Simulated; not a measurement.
# Si2Ag2Sr, a composed functional: a self-consistent calculation at fixed positions

Program: an electronic-structure code (development build), plane waves with its own PAW datasets. The cell matches entry 7209362 of the Crystallography Open Database, at 1.002 times its volume per atom.

## Input

Lengths are in Å, energies in eV and positions fractional. Keys for the starting density, mixing and convergence are left out.

```yaml
crystal:
  lattice:
    - [-2.19161047, 2.19161047, 5.24385335]
    - [2.19161047, -2.19161047, 5.24385335]
    - [2.19161047, 2.19161047, -5.24385335]
  atoms:
    - { symbol: Si, position: [0.389, 0.389, 0.0] }
    - { symbol: Si, position: [0.611, 0.611, 0.0] }
    - { symbol: Ag, position: [0.75, 0.25, 0.5] }
    - { symbol: Ag, position: [0.25, 0.75, 0.5] }
    - { symbol: Sr, position: [0.0, 0.0, 0.0] }
kpoints:
  mp_grid: { grid: [5, 5, 6], shift: [0.0, 0.0, 0.5] }
magnetization:
  spin_polarized: false
scf:
  occupations: { method: fermi_dirac }
  lower_state_search: "off"
hamiltonian:
  pseudopotentials: { kind: paw }
  xc:
    exchange: { pbe: { weight: 1.0, kappa: 1.2, mu: 0.1185 } }
    correlation: pbesol
basis:
  ecutwfc: 420
```

## Result

- Free energy: -19774.3211 eV per cell, -3954.8642 eV per atom (its zero depends on the PAW datasets)
- Energy extrapolated to zero smearing: -19774.2985 eV per cell
- Valence electrons: 56
- k-points at the start of the run: 45
- Spin: not polarised

Electrons near each atom are the smooth valence density's integral over a sphere (radii in Å: Si 1.40, Ag 1.40, Sr 1.40). The spheres may overlap, only waves up to 11 Å⁻¹ are summed, and the values aren't ionic charges.

| Atom | Electrons |
|---|---|
| Si 1 | 3.37 |
| Si 2 | 3.37 |
| Ag 3 | 18.18 |
| Ag 4 | 18.18 |
| Sr 5 | 8.08 |

Long-wave Fourier components of the smooth valence density, as its integral over the cell times exp(-iG·r), in electrons:

| h k l | d, Å | Re | Im |
|---|---|---|---|
| 1 1 -1 | 5.244 | -24.5 | 0.00 |
| 0 1 0 | 4.044 | 3.13 | 0.00 |
| 0 1 -1 | 4.044 | 3.13 | 0.00 |
| 1 0 0 | 4.044 | 3.13 | 0.00 |
| 1 0 -1 | 4.044 | 3.13 | 0.00 |
| 0 0 1 | 3.099 | -18.7 | 0.00 |
| 1 -1 0 | 3.099 | -18.7 | 0.00 |
| 1 2 -2 | 2.733 | 4.80 | 0.00 |
| 1 2 -1 | 2.733 | 4.80 | 0.00 |
| 2 1 -1 | 2.733 | 4.80 | 0.00 |
| 2 1 -2 | 2.733 | 4.80 | 0.00 |
| 0 2 -1 | 2.668 | 27.1 | 0.00 |
| 1 1 0 | 2.668 | 27.1 | 0.00 |
| 1 1 -2 | 2.668 | 27.1 | 0.00 |

This state isn't known to be the ground state.
